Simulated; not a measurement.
# ZrGaNi2, a composed functional: a self-consistent calculation at fixed positions

Program: an electronic-structure code (development build), plane waves with its own PAW datasets. The cell is strained, with displaced atoms. It was generated, and needn't be a real material.

## Input

Lengths are in Å, energies in eV and positions fractional. Keys for the starting density, mixing and convergence are left out.

```yaml
crystal:
  lattice:
    - [-0.000905, 3.128102, 3.083416]
    - [3.049981, 0.03027, 3.052242]
    - [3.0353, 3.082247, 0.044951]
  atoms:
    - { symbol: Zr, position: [0.481333, 0.509868, 0.50984] }
    - { symbol: Ga, position: [0.963294, 0.990122, 0.018027] }
    - { symbol: Ni, position: [0.268721, 0.198028, 0.275543] }
    - { symbol: Ni, position: [0.807251, 0.766524, 0.691373] }
kpoints:
  mp_grid: { grid: [3, 3, 3], shift: [0, 0, 0] }
magnetization:
  spin_polarized: false
scf:
  occupations: { method: fermi_dirac }
hamiltonian:
  pseudopotentials: { kind: paw }
  xc:
    exchange: pbe
    correlation: pbe
    exx: { coeff: 0.41, omega: 0.183 }
basis:
  ecutwfc: 420
```

## Result

The hybrid ran on the mesh above. Its free energy and density were then corrected to a 5×5×5 mesh, by adding the change that a PBE run showed between the two meshes.

- Free energy: -19646.2639 eV per cell, -4911.5660 eV per atom (its zero depends on the PAW datasets)
- Valence electrons: 61
- k-points at the start of the run: 14
- Spin: not polarised

Electrons near each atom are the smooth valence density's integral over a sphere (radii in Å: Zr 1.40, Ga 1.40, Ni 1.38). The spheres may overlap, only waves up to 11 Å⁻¹ are summed, and the values aren't ionic charges.

| Atom | Electrons |
|---|---|
| Zr 1 | 10.08 |
| Ga 2 | 12.25 |
| Ni 3 | 17.99 |
| Ni 4 | 18.01 |

Long-wave Fourier components of the smooth valence density, as the integral over the cell of the density times exp(-iG·r), in electrons:

| h k l | d, Å | Re | Im |
|---|---|---|---|
| 1 0 0 | 3.562 | 6.19 | 0.59 |
| 1 1 1 | 3.561 | 0.63 | 1.88 |
| 0 1 0 | 3.515 | 9.23 | 1.75 |
| 0 0 1 | 3.492 | -4.78 | -1.49 |
| 1 0 1 | 3.089 | -12.1 | 5.16 |
| 1 1 0 | 3.045 | -11.2 | 6.33 |
| 0 1 1 | 3.043 | -12.0 | -7.16 |
| 2 1 1 | 2.196 | 32.0 | -2.42 |
| 1 -1 0 | 2.174 | 31.9 | -5.84 |
| 1 1 2 | 2.162 | 32.9 | 2.01 |
| 1 2 1 | 2.157 | 32.1 | 3.41 |
| 1 0 -1 | 2.147 | 29.9 | -3.88 |
| 0 1 -1 | 2.142 | 30.5 | 1.42 |
| 2 0 1 | 1.873 | 3.99 | 1.63 |

This state isn't known to be the ground state. Spin polarisation was switched off, and a magnetic state may lie much lower.
